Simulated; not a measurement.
# K2Na2Se2O8, r2SCAN: a self-consistent calculation at fixed positions

Program: an electronic-structure code (development build), plane waves with its own PAW datasets. The cell is a known structure type with other elements put in, at an estimated volume. It was generated, and needn't be a real material.

## Input

Lengths are in Å, energies in eV and positions fractional. Keys for the starting density, mixing and convergence are left out.

```yaml
crystal:
  lattice:
    - [5.718169, 0.0, 0.0]
    - [-2.859085, 4.952082, 0.0]
    - [0.0, 0.0, 7.319819]
  atoms:
    - { symbol: K, position: [0.0, 0.0, 0.0] }
    - { symbol: Na, position: [0.0, 0.0, 0.504] }
    - { symbol: Na, position: [0.66667, 0.33333, 0.689] }
    - { symbol: K, position: [0.33333, 0.66667, 0.309] }
    - { symbol: Se, position: [0.66667, 0.33333, 0.234] }
    - { symbol: Se, position: [0.33333, 0.66667, 0.764] }
    - { symbol: O, position: [0.66667, 0.33333, 0.026] }
    - { symbol: O, position: [0.33333, 0.66667, 0.955] }
    - { symbol: O, position: [0.187, 0.813, 0.71] }
    - { symbol: O, position: [0.187, 0.374, 0.71] }
    - { symbol: O, position: [0.626, 0.813, 0.71] }
    - { symbol: O, position: [0.803, 0.197, 0.314] }
    - { symbol: O, position: [0.803, 0.606, 0.314] }
    - { symbol: O, position: [0.394, 0.197, 0.314] }
kpoints:
  mp_grid: { grid: [4, 4, 3], shift: [0.0, 0.0, 0.5] }
magnetization:
  spin_polarized: false
scf:
  occupations: { method: fermi_dirac, width: 0.1225 }
  lower_state_search: "off"
hamiltonian:
  pseudopotentials: { kind: paw }
  xc: r2scan
basis:
  ecutwfc: 500
```

## Result

- Free energy: -21559.6606 eV per cell, -1539.9758 eV per atom (its zero depends on the PAW datasets)
- Energy extrapolated to zero smearing: -21559.6606 eV per cell
- Valence electrons: 116
- k-points at the start of the run: 9
- Spin: not polarised

Electrons near each atom are the smooth valence density's integral over a sphere (radii in Å: K 1.40, Na 1.40, Se 1.40, O 0.95). The spheres may overlap, only waves up to 11 Å⁻¹ are summed, and the values aren't ionic charges.

| Atom | Electrons |
|---|---|
| K 1 | 7.82 |
| Na 2 | 8.33 |
| Na 3 | 8.12 |
| K 4 | 7.86 |
| Se 5 | 21.59 |
| Se 6 | 21.81 |
| O 7 | 6.02 |
| O 8 | 6.38 |
| O 9 | 6.09 |
| O 10 | 6.09 |
| O 11 | 6.09 |
| O 12 | 6.17 |
| O 13 | 6.17 |
| O 14 | 6.17 |

Long-wave Fourier components of the smooth valence density, as its integral over the cell times exp(-iG·r), in electrons:

| h k l | d, Å | Re | Im |
|---|---|---|---|
| 0 0 1 | 7.320 | -3.47 | 2.09 |
| 1 0 0 | 4.952 | -11.6 | 1.41 |
| 0 1 0 | 4.952 | -11.6 | -1.41 |
| 1 -1 0 | 4.952 | -11.6 | -1.41 |
| 1 0 1 | 4.102 | 19.4 | -0.92 |
| 1 0 -1 | 4.102 | -28.9 | -1.72 |
| 0 1 1 | 4.102 | -28.9 | 1.72 |
| 0 1 -1 | 4.102 | 19.4 | 0.92 |
| 1 -1 1 | 4.102 | -28.9 | 1.72 |
| 1 -1 -1 | 4.102 | 19.4 | 0.92 |
| 0 0 2 | 3.660 | -34.0 | 3.21 |
| 0 1 2 | 2.943 | 15.0 | -0.65 |
| 0 1 -2 | 2.943 | 29.0 | 0.75 |
| 1 0 2 | 2.943 | 29.0 | -0.75 |

This state isn't known to be the ground state.
